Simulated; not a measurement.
# Ir2P8, PBE: a self-consistent calculation at fixed positions

Program: an electronic-structure code (development build), plane waves with its own PAW datasets. The cell is disordered. It was generated, and needn't be a real material.

## Input

Lengths are in Å, energies in eV and positions fractional. Keys for the starting density, mixing and convergence are left out.

```yaml
crystal:
  lattice:
    - [6.156715, 0.354609, 0.523402]
    - [-0.816298, 5.579196, -0.307139]
    - [-1.034834, 0.082066, 5.759964]
  atoms:
    - { symbol: Ir, position: [0.26802, 0.061706, 0.895123] }
    - { symbol: Ir, position: [0.586754, 0.673298, 0.031872] }
    - { symbol: P, position: [0.041504, 0.614782, 0.01439] }
    - { symbol: P, position: [0.300498, 0.841402, 0.349657] }
    - { symbol: P, position: [0.943716, 0.804999, 0.572393] }
    - { symbol: P, position: [0.529759, 0.342319, 0.398471] }
    - { symbol: P, position: [0.882419, 0.25563, 0.660492] }
    - { symbol: P, position: [0.104233, 0.259032, 0.295958] }
    - { symbol: P, position: [0.260931, 0.514367, 0.666721] }
    - { symbol: P, position: [0.721971, 0.176556, 0.055358] }
kpoints:
  mp_grid: { grid: [3, 3, 3], shift: [0.5, 0.0, 0.5] }
magnetization:
  spin_polarized: true
  magnetic_field: -167.37
scf:
  occupations: { method: fermi_dirac }
hamiltonian:
  pseudopotentials: { kind: paw }
  xc: pbe
basis:
  ecutwfc: 420
```

## Result

- Free energy: -29906.7954 eV per cell, -2990.6795 eV per atom (its zero depends on the PAW datasets)
- Energy extrapolated to zero smearing: -29906.6670 eV per cell
- Valence electrons: 74
- k-points at the start of the run: 14
- Spin: collinear
- Total spin moment of the cell: about -0.1 μB

Electrons near each atom are the smooth valence density's integral over a sphere (radii in Å: Ir 1.40, P 1.39). The spheres may overlap, only waves up to 11 Å⁻¹ are summed, and the values aren't ionic charges. The spin moments are the program's own, from other spheres that don't overlap.

| Atom | Electrons | Spin moment, μB |
|---|---|---|
| Ir 1 | 15.49 | -0.04 |
| Ir 2 | 15.45 | -0.03 |
| P 3 | 4.12 | 0.00 |
| P 4 | 4.08 | -0.01 |
| P 5 | 4.02 | -0.01 |
| P 6 | 4.11 | -0.01 |
| P 7 | 4.18 | 0.00 |
| P 8 | 4.21 | -0.01 |
| P 9 | 4.25 | 0.00 |
| P 10 | 4.10 | 0.00 |

Long-wave Fourier components of the smooth valence density, as its integral over the cell times exp(-iG·r), in electrons:

| h k l | d, Å | Re | Im |
|---|---|---|---|
| 1 0 0 | 6.136 | -7.05 | -9.40 |
| 0 0 1 | 5.827 | 19.6 | 3.61 |
| 0 1 0 | 5.622 | 2.82 | 2.95 |
| 1 0 -1 | 4.438 | -18.0 | -4.80 |
| 1 -1 0 | 4.353 | 8.87 | -4.45 |
| 0 1 -1 | 4.092 | 0.27 | 1.12 |
| 1 0 1 | 4.041 | -3.86 | 3.54 |
| 0 1 1 | 4.000 | 6.75 | 12.6 |
| 1 1 0 | 3.965 | -2.10 | -18.2 |
| 1 -1 -1 | 3.572 | 2.19 | -2.41 |
| 1 -1 1 | 3.408 | 13.1 | -2.09 |
| 1 1 -1 | 3.401 | -7.90 | -14.7 |
| 1 1 1 | 3.167 | -5.26 | -19.1 |
| 2 0 0 | 3.068 | -4.84 | -6.46 |

This state isn't known to be the ground state.
